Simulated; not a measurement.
# YbP2Ni2, PBE with spin-orbit coupling: a self-consistent calculation at fixed positions

Program: an electronic-structure code (development build), plane waves with its own PAW datasets. The cell matches entry 1538727 of the Crystallography Open Database, at 1.001 times its volume per atom.

## Input

Lengths are in Å, energies in eV and positions fractional. Keys for the starting density, mixing and convergence are left out.

```yaml
crystal:
  lattice:
    - [-1.91749779, 1.91749779, 4.66456235]
    - [1.91749779, -1.91749779, 4.66456235]
    - [1.91749779, 1.91749779, -4.66456235]
  atoms:
    - { symbol: Yb, position: [0.0, 0.0, 0.0], spin: 1, spin_axis: [0.35539, 0.35539, -0.86452] }
    - { symbol: P, position: [0.375, 0.375, 0.0] }
    - { symbol: P, position: [0.625, 0.625, 0.0] }
    - { symbol: Ni, position: [0.75, 0.25, 0.5], spin: 2, spin_axis: [0.35539, 0.35539, -0.86452] }
    - { symbol: Ni, position: [0.25, 0.75, 0.5], spin: 2, spin_axis: [0.35539, 0.35539, -0.86452] }
kpoints:
  mp_grid: { grid: [5, 5, 7], shift: [0.0, 0.0, 0.5] }
magnetization:
  noncollinear: true
  spin_orbit: true
scf:
  occupations: { method: fermi_dirac }
hamiltonian:
  pseudopotentials: { kind: paw_fr }
  xc: pbe
basis:
  ecutwfc: 420
```

## Result

- Free energy: -27007.2344 eV per cell, -5401.4469 eV per atom (its zero depends on the PAW datasets)
- Energy extrapolated to zero smearing: -27007.1559 eV per cell
- Valence electrons: 70
- k-points at the start of the run: 54
- Spin: spinor wavefunctions, with every site's spin moment under 0.01 μB

Electrons near each atom are the smooth valence density's integral over a sphere (radii in Å: Yb 1.40, P 1.39, Ni 1.38). The spheres may overlap, only waves up to 11 Å⁻¹ are summed, and the values aren't ionic charges.

| Atom | Electrons |
|---|---|
| Yb 1 | 22.18 |
| P 2 | 5.11 |
| P 3 | 5.11 |
| Ni 4 | 18.31 |
| Ni 5 | 18.31 |

Long-wave Fourier components of the smooth valence density, as its integral over the cell times exp(-iG·r), in electrons:

| h k l | d, Å | Re | Im |
|---|---|---|---|
| 1 1 -1 | 4.665 | -11.7 | 0.00 |
| 0 1 0 | 3.547 | 14.6 | 0.00 |
| 0 1 -1 | 3.547 | 14.6 | 0.00 |
| 1 0 0 | 3.547 | 14.6 | 0.00 |
| 1 0 -1 | 3.547 | 14.6 | 0.00 |
| 0 0 1 | 2.712 | -7.80 | 0.00 |
| 1 -1 0 | 2.712 | -7.81 | 0.00 |
| 1 2 -2 | 2.415 | 15.4 | 0.00 |
| 1 2 -1 | 2.415 | 15.4 | 0.00 |
| 2 1 -2 | 2.415 | 15.4 | 0.00 |
| 2 1 -1 | 2.415 | 15.4 | 0.00 |
| 0 2 -1 | 2.344 | 37.4 | 0.00 |
| 1 1 0 | 2.344 | 37.4 | 0.00 |
| 1 1 -2 | 2.344 | 37.4 | 0.00 |

This state isn't known to be the ground state.
